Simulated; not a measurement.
# Hf2Au4, PBE: a self-consistent calculation at fixed positions

Program: an electronic-structure code (development build), plane waves with its own PAW datasets. The cell is a known structure type with other elements put in, at an estimated volume. It was generated, and needn't be a real material.

## Input

Lengths are in Å, energies in eV and positions fractional. Keys for the starting density, mixing and convergence are left out.

```yaml
crystal:
  lattice:
    - [0.0, 3.830777, 3.830777]
    - [3.830777, 0.0, 3.830777]
    - [3.830777, 3.830777, 0.0]
  atoms:
    - { symbol: Hf, position: [0.0, 0.0, 0.0] }
    - { symbol: Hf, position: [0.25, 0.25, 0.25] }
    - { symbol: Au, position: [0.625, 0.625, 0.625] }
    - { symbol: Au, position: [0.125, 0.625, 0.625] }
    - { symbol: Au, position: [0.625, 0.625, 0.125] }
    - { symbol: Au, position: [0.625, 0.125, 0.625] }
kpoints:
  mp_grid: { grid: [4, 4, 4], shift: [0.0, 0.0, 0.0] }
magnetization:
  spin_polarized: false
scf:
  occupations: { method: methfessel_paxton, width: 0.2338 }
  lower_state_search: "off"
hamiltonian:
  pseudopotentials: { kind: paw }
  xc: pbe
basis:
  ecutwfc: 420
```

## Result

- Free energy: -84040.2280 eV per cell, -14006.7047 eV per atom (its zero depends on the PAW datasets)
- Energy extrapolated to zero smearing: -84040.2131 eV per cell
- Valence electrons: 128
- k-points at the start of the run: 8
- Spin: not polarised

Electrons near each atom are the smooth valence density's integral over a sphere (radii in Å: Hf 1.40, Au 1.40). The spheres may overlap, only waves up to 11 Å⁻¹ are summed, and the values aren't ionic charges.

| Atom | Electrons |
|---|---|
| Hf 1 | 23.74 |
| Hf 2 | 23.74 |
| Au 3 | 18.08 |
| Au 4 | 18.08 |
| Au 5 | 18.08 |
| Au 6 | 18.08 |

Long-wave Fourier components of the smooth valence density, as its integral over the cell times exp(-iG·r), in electrons:

| h k l | d, Å | Re | Im |
|---|---|---|---|
| 0 1 0 | 4.423 | -0.17 | 0.17 |
| 1 0 0 | 4.423 | -0.17 | 0.17 |
| 1 1 1 | 4.423 | -0.17 | -0.17 |
| 0 0 1 | 4.423 | -0.17 | 0.17 |
| 1 2 1 | 2.709 | 32.1 | 0.00 |
| 1 -1 0 | 2.709 | 32.1 | 0.00 |
| 2 1 1 | 2.709 | 32.1 | 0.00 |
| 0 1 -1 | 2.709 | 32.1 | 0.00 |
| 1 0 -1 | 2.709 | 32.1 | 0.00 |
| 1 1 2 | 2.709 | 32.1 | 0.00 |
| 0 2 1 | 2.310 | 26.5 | 26.5 |
| 1 1 -1 | 2.310 | 26.5 | -26.5 |
| 1 2 0 | 2.310 | 26.5 | 26.5 |
| 1 -1 1 | 2.310 | 26.5 | -26.5 |

This state isn't known to be the ground state.
